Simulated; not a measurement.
# InSb, a composed functional: a self-consistent calculation at fixed positions

Program: an electronic-structure code (development build), plane waves with its own PAW datasets. The cell is a known structure type with other elements put in, then strained and with its atoms displaced. It was generated, and needn't be a real material.

## Input

Lengths are in Å, energies in eV and positions fractional. Keys for the starting density, mixing and convergence are left out.

```yaml
crystal:
  lattice:
    - [0.018547, 3.421419, 3.320246]
    - [3.416509, -0.045625, 3.384418]
    - [3.295212, 3.364295, 0.075671]
  atoms:
    - { symbol: In, position: [0.023254, 0.97432, 0.995069] }
    - { symbol: Sb, position: [0.255216, 0.205275, 0.254027] }
kpoints:
  mp_grid: { grid: [3, 3, 3], shift: [0, 0, 0] }
magnetization:
  spin_polarized: false
scf:
  occupations: { method: fermi_dirac, width: 0.0104 }
hamiltonian:
  pseudopotentials: { kind: paw }
  xc:
    exchange: pbe
    correlation: pbe
    exx: { coeff: 0.323, omega: 0.156 }
basis:
  ecutwfc: 420
```

## Result

The hybrid ran on the mesh above. Its free energy and density were then corrected to a 5×5×5 mesh, by adding the change that a PBE run showed between the two meshes.

- Free energy: -12093.2406 eV per cell, -6046.6203 eV per atom (its zero depends on the PAW datasets)
- Valence electrons: 28
- k-points at the start of the run: 14
- Spin: not polarised

Electrons near each atom are the smooth valence density's integral over a sphere (radii in Å: In 1.40, Sb 1.40). The spheres may overlap, only waves up to 11 Å⁻¹ are summed, and the values aren't ionic charges.

| Atom | Electrons |
|---|---|
| In 1 | 11.37 |
| Sb 2 | 13.11 |

Long-wave Fourier components of the smooth valence density, as its integral over the cell times exp(-iG·r), in electrons:

| h k l | d, Å | Re | Im |
|---|---|---|---|
| 0 1 0 | 3.967 | 12.1 | -8.93 |
| 1 1 1 | 3.897 | 6.73 | 10.9 |
| 1 0 0 | 3.864 | 8.61 | -11.9 |
| 0 0 1 | 3.779 | 8.67 | -10.3 |
| 1 0 1 | 3.414 | -1.51 | -0.37 |
| 0 1 1 | 3.343 | -1.27 | -0.87 |
| 1 1 0 | 3.312 | -1.14 | -2.23 |
| 1 -1 0 | 2.426 | 12.7 | -4.06 |
| 1 2 1 | 2.404 | 12.2 | 4.67 |
| 2 1 1 | 2.383 | 12.9 | 0.72 |
| 0 1 -1 | 2.372 | 12.7 | 2.88 |
| 1 1 2 | 2.353 | 12.7 | 1.83 |
| 1 0 -1 | 2.305 | 12.5 | -1.09 |
| 1 -1 1 | 2.072 | 2.80 | -7.06 |

This state isn't known to be the ground state.
